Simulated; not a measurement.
# Cu4Zn2Si2S8, a composed functional: a self-consistent calculation at fixed positions

Program: an electronic-structure code (development build), plane waves with its own PAW datasets. The cell matches entry 2229829 of the Crystallography Open Database, at 0.986 times its volume per atom.

## Input

Lengths are in Å, energies in eV and positions fractional. Keys for the starting density, mixing and convergence are left out.

```yaml
crystal:
  lattice:
    - [7.40224468, 0.0, 0.0]
    - [0.0, 6.36984782, 0.0]
    - [0.0, 0.0, 6.1103801]
  atoms:
    - { symbol: Cu, position: [0.24741, 0.17426, 0.33723] }
    - { symbol: Cu, position: [0.25259, 0.82574, 0.83723] }
    - { symbol: Cu, position: [0.75259, 0.17426, 0.33723] }
    - { symbol: Cu, position: [0.74741, 0.82574, 0.83723] }
    - { symbol: Zn, position: [0.0, 0.34747, 0.84124] }
    - { symbol: Zn, position: [0.5, 0.65253, 0.34124] }
    - { symbol: Si, position: [0.0, 0.6743, 0.3451] }
    - { symbol: Si, position: [0.5, 0.3257, 0.8451] }
    - { symbol: S, position: [0.0, 0.3611, 0.4632] }
    - { symbol: S, position: [0.5, 0.6389, 0.9632] }
    - { symbol: S, position: [0.0, 0.6784, 0.9961] }
    - { symbol: S, position: [0.5, 0.3216, 0.4961] }
    - { symbol: S, position: [0.26269, 0.1724, 0.9589] }
    - { symbol: S, position: [0.23731, 0.8276, 0.4589] }
    - { symbol: S, position: [0.73731, 0.1724, 0.9589] }
    - { symbol: S, position: [0.76269, 0.8276, 0.4589] }
kpoints:
  mp_grid: { grid: [3, 3, 3], shift: [0.0, 0.0, 0.5] }
magnetization:
  spin_polarized: false
scf:
  occupations: { method: cold, width: 0.0522 }
  lower_state_search: "off"
hamiltonian:
  pseudopotentials: { kind: paw }
  xc: { exchange: { rpw86: 0.81, b88: 0.19 }, correlation: vwn5 }
basis:
  ecutwfc: 420
```

## Result

- Free energy: -42263.7659 eV per cell, -2641.4854 eV per atom (its zero depends on the PAW datasets)
- Energy extrapolated to zero smearing: -42263.7659 eV per cell
- Valence electrons: 156
- k-points at the start of the run: 8
- Spin: not polarised

Electrons near each atom are the smooth valence density's integral over a sphere (radii in Å: Cu 1.40, Zn 1.40, Si 1.40, S 1.32). The spheres may overlap, only waves up to 11 Å⁻¹ are summed, and the values aren't ionic charges.

| Atom | Electrons |
|---|---|
| Cu 1 | 18.77 |
| Cu 2 | 18.77 |
| Cu 3 | 18.77 |
| Cu 4 | 18.77 |
| Zn 5 | 11.49 |
| Zn 6 | 11.49 |
| Si 7 | 4.18 |
| Si 8 | 4.18 |
| S 9 | 5.65 |
| S 10 | 5.65 |
| S 11 | 5.66 |
| S 12 | 5.66 |
| S 13 | 5.63 |
| S 14 | 5.63 |
| S 15 | 5.63 |
| S 16 | 5.63 |

Long-wave Fourier components of the smooth valence density, as its integral over the cell times exp(-iG·r), in electrons:

| h k l | d, Å | Re | Im |
|---|---|---|---|
| 0 1 0 | 6.370 | 15.9 | 0.00 |
| 1 1 0 | 4.828 | 0.00 | -11.1 |
| 1 -1 0 | 4.828 | 0.00 | 11.1 |
| 1 0 1 | 4.712 | 6.72 | 10.2 |
| 1 0 -1 | 4.712 | 6.72 | -10.2 |
| 0 1 1 | 4.410 | -31.6 | 19.5 |
| 0 1 -1 | 4.410 | 31.6 | 19.5 |
| 1 1 1 | 3.788 | -4.40 | -7.30 |
| 1 1 -1 | 3.788 | -4.40 | 7.30 |
| 1 -1 1 | 3.788 | -4.40 | -7.30 |
| 1 -1 -1 | 3.788 | -4.40 | 7.30 |
| 2 0 0 | 3.701 | -41.5 | 0.00 |
| 2 1 0 | 3.200 | -50.6 | 0.00 |
| 2 -1 0 | 3.200 | -50.6 | 0.00 |

This state isn't known to be the ground state.
